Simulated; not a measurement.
# ZnGeLi2, PBEsol +U with spin-orbit coupling: a self-consistent calculation at fixed positions

Program: an electronic-structure code (development build), plane waves with its own PAW datasets. The cell matches entry 1528672 of the Crystallography Open Database, at 0.970 times its volume per atom.

## Input

Lengths are in Å, energies in eV and positions fractional. Keys for the starting density, mixing and convergence are left out.

```yaml
crystal:
  lattice:
    - [0.0, 3.026317, 3.026317]
    - [3.026317, 0.0, 3.026317]
    - [3.026317, 3.026317, 0.0]
  atoms:
    - { symbol: Zn, position: [0.75, 0.75, 0.75] }
    - { symbol: Ge, position: [0.5, 0.5, 0.5] }
    - { symbol: Li, position: [0.0, 0.0, 0.0] }
    - { symbol: Li, position: [0.25, 0.25, 0.25] }
kpoints:
  mp_grid: { grid: [5, 5, 5], shift: [0.0, 0.0, 0.0] }
magnetization:
  noncollinear: true
  spin_orbit: true
scf:
  occupations: { method: fermi_dirac }
hamiltonian:
  pseudopotentials: { kind: paw_fr }
  xc: pbesol
  hubbard:
    projectors: all-electron-ortho-atomic
    sites: [{ species: Zn, l: d, u_eff: 7.68 }]
basis:
  ecutwfc: 420
```

## Result

- Free energy: -7941.7319 eV per cell, -1985.4330 eV per atom (its zero depends on the PAW datasets)
- Energy extrapolated to zero smearing: -7941.7258 eV per cell
- Valence electrons: 32
- k-points at the start of the run: 10
- Spin: spinor wavefunctions, with every site's spin moment under 0.01 μB

Electrons near each atom are the smooth valence density's integral over a sphere (radii in Å: Zn 1.40, Ge 1.40, Li 1.40). The spheres may overlap, only waves up to 11 Å⁻¹ are summed, and the values aren't ionic charges.

| Atom | Electrons |
|---|---|
| Zn 1 | 11.44 |
| Ge 2 | 13.10 |
| Li 3 | 2.87 |
| Li 4 | 2.98 |

Eigenvalues of the Hubbard occupation matrices (spin and orbital together):

- Zn 1 3d: 1.00 1.00 1.00 1.00 1.00 1.00 1.00 1.00 1.00 1.00

Long-wave Fourier components of the smooth valence density, as the integral over the cell of the density times exp(-iG·r), in electrons:

| h k l | d, Å | Re | Im |
|---|---|---|---|
| 1 1 1 | 3.494 | -8.54 | -7.11 |
| 0 0 1 | 3.494 | -8.54 | 7.11 |
| 0 1 0 | 3.494 | -8.54 | 7.11 |
| 1 0 0 | 3.494 | -8.54 | 7.11 |
| 0 1 1 | 3.026 | 1.26 | 0.00 |
| 1 0 1 | 3.026 | 1.26 | 0.00 |
| 1 1 0 | 3.026 | 1.26 | 0.00 |
| 1 2 1 | 2.140 | 17.4 | 0.00 |
| 2 1 1 | 2.140 | 17.4 | 0.00 |
| 1 1 2 | 2.140 | 17.4 | 0.00 |
| 1 -1 0 | 2.140 | 17.4 | 0.00 |
| 0 1 -1 | 2.140 | 17.4 | 0.00 |
| 1 0 -1 | 2.140 | 17.4 | 0.00 |
| 1 2 2 | 1.825 | -5.28 | 4.44 |

This state isn't known to be the ground state.
